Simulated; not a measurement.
# Sb2Ca4, a composed functional: a self-consistent calculation at fixed positions

Program: an electronic-structure code (development build), plane waves with its own PAW datasets. The cell matches entry 2106328 of the Crystallography Open Database, at 1.010 times its volume per atom.

## Input

Lengths are in Å, energies in eV and positions fractional. Keys for the starting density, mixing and convergence are left out.

```yaml
crystal:
  lattice:
    - [0.0, 4.705164, 0.0]
    - [4.705164, 0.0, 0.0]
    - [2.352582, 2.352582, -8.221496]
  atoms:
    - { symbol: Sb, position: [0.1322, 0.1322, 0.7356] }
    - { symbol: Ca, position: [0.658, 0.658, 0.684] }
    - { symbol: Ca, position: [0.3238, 0.3238, 0.3524] }
    - { symbol: Ca, position: [0.5, 0.0, 0.0] }
    - { symbol: Ca, position: [0.0, 0.5, 0.0] }
    - { symbol: Sb, position: [0.8549, 0.8549, 0.2902] }
kpoints:
  mp_grid: { grid: [3, 3, 1], shift: [0, 0, 0] }
magnetization:
  spin_polarized: false
scf:
  occupations: { method: fermi_dirac }
hamiltonian:
  pseudopotentials: { kind: paw }
  xc: { exchange: pbe, correlation: pbe, exx: { coeff: 0.244 } }
basis:
  ecutwfc: 420
```

## Result

The hybrid ran on the mesh above. Its free energy and density were then corrected to a 4×4×3 mesh, by adding the change that a PBE run showed between the two meshes.

- Free energy: -20252.9107 eV per cell, -3375.4851 eV per atom (its zero depends on the PAW datasets)
- Valence electrons: 70
- k-points at the start of the run: 4
- Spin: not polarised

Electrons near each atom are the smooth valence density's integral over a sphere (radii in Å: Sb 1.40, Ca 1.40). The spheres may overlap, only waves up to 11 Å⁻¹ are summed, and the values aren't ionic charges.

| Atom | Electrons |
|---|---|
| Sb 1 | 13.27 |
| Ca 2 | 8.36 |
| Ca 3 | 8.33 |
| Ca 4 | 8.46 |
| Ca 5 | 8.46 |
| Sb 6 | 13.21 |

Long-wave Fourier components of the smooth valence density, as the integral over the cell of the density times exp(-iG·r), in electrons:

| h k l | d, Å | Re | Im |
|---|---|---|---|
| 0 0 1 | 8.222 | 4.33 | 1.40 |
| 0 1 0 | 4.524 | 7.70 | 0.21 |
| 0 1 1 | 4.524 | 7.70 | -0.21 |
| 1 0 0 | 4.524 | 7.70 | 0.21 |
| 1 0 1 | 4.524 | 7.70 | -0.21 |
| 0 0 2 | 4.111 | -13.4 | 4.98 |
| 0 1 2 | 3.570 | -5.22 | -0.03 |
| 0 1 -1 | 3.570 | -5.23 | 0.02 |
| 1 0 2 | 3.570 | -5.22 | -0.03 |
| 1 0 -1 | 3.570 | -5.23 | 0.02 |
| 1 1 1 | 3.327 | 19.5 | 0.00 |
| 1 -1 0 | 3.327 | 19.5 | 0.00 |
| 1 1 0 | 3.084 | -20.0 | -0.94 |
| 1 1 2 | 3.084 | -20.0 | 0.94 |

This state isn't known to be the ground state.
